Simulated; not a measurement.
# Cr2O4, PBE +U: a self-consistent calculation at fixed positions

Program: an electronic-structure code (development build), plane waves with its own PAW datasets. The cell is a known structure type with other elements put in, at an estimated volume. It was generated, and needn't be a real material.

## Input

Lengths are in Å, energies in eV and positions fractional. Keys for the starting density, mixing and convergence are left out.

```yaml
crystal:
  lattice:
    - [4.51255448, 0.0, 0.0]
    - [0.0, 4.51255448, 0.0]
    - [0.0, 0.0, 2.96633525]
  atoms:
    - { symbol: Cr, position: [0.0, 0.0, 0.0], spin: 2.0 }
    - { symbol: Cr, position: [0.5, 0.5, 0.5], spin: -2.0 }
    - { symbol: O, position: [0.304, 0.304, 0.0] }
    - { symbol: O, position: [0.696, 0.696, 0.0] }
    - { symbol: O, position: [0.804, 0.196, 0.5] }
    - { symbol: O, position: [0.196, 0.804, 0.5] }
kpoints:
  mp_grid: { grid: [4, 4, 6], shift: [0.5, 0.5, 0.5] }
magnetization:
  spin_polarized: true
scf:
  occupations: { method: fermi_dirac }
hamiltonian:
  pseudopotentials: { kind: paw }
  xc: pbe
  hubbard:
    projectors: all-electron-ortho-atomic
    sites: [{ species: Cr, l: d, u_eff: 5.01 }]
basis:
  ecutwfc: 420
```

## Result

- Free energy: -9018.9833 eV per cell, -1503.1639 eV per atom (its zero depends on the PAW datasets)
- Energy extrapolated to zero smearing: -9018.9526 eV per cell
- Valence electrons: 52
- k-points at the start of the run: 18
- Spin: collinear
- Total spin moment of the cell: about -4.0 μB

Electrons near each atom are the smooth valence density's integral over a sphere (radii in Å: Cr 1.40, O 0.95). The spheres may overlap, only waves up to 11 Å⁻¹ are summed, and the values aren't ionic charges. The spin moments are the program's own, from other spheres that don't overlap.

| Atom | Electrons | Spin moment, μB |
|---|---|---|
| Cr 1 | 14.33 | -2.22 |
| Cr 2 | 14.33 | -2.22 |
| O 3 | 5.70 | 0.34 |
| O 4 | 5.70 | 0.34 |
| O 5 | 5.70 | 0.34 |
| O 6 | 5.70 | 0.34 |

Long-wave Fourier components of the smooth valence density, as its integral over the cell times exp(-iG·r), in electrons:

| h k l | d, Å | Re | Im |
|---|---|---|---|
| 1 1 0 | 3.191 | 21.1 | 0.00 |
| 1 -1 0 | 3.191 | 21.1 | 0.00 |
| 0 1 1 | 2.479 | 10.9 | 0.00 |
| 0 1 -1 | 2.479 | 10.9 | 0.00 |
| 1 0 1 | 2.479 | 10.9 | 0.00 |
| 1 0 -1 | 2.479 | 10.9 | 0.00 |
| 0 2 0 | 2.256 | 3.98 | 0.00 |
| 2 0 0 | 2.256 | 3.98 | 0.00 |
| 1 1 1 | 2.173 | -11.9 | 0.00 |
| 1 1 -1 | 2.173 | -11.9 | 0.00 |
| 1 -1 1 | 2.173 | 11.9 | 0.00 |
| 1 -1 -1 | 2.173 | 11.9 | 0.00 |
| 1 2 0 | 2.018 | 7.26 | 0.00 |
| 1 -2 0 | 2.018 | -7.26 | 0.00 |

This state isn't known to be the ground state.
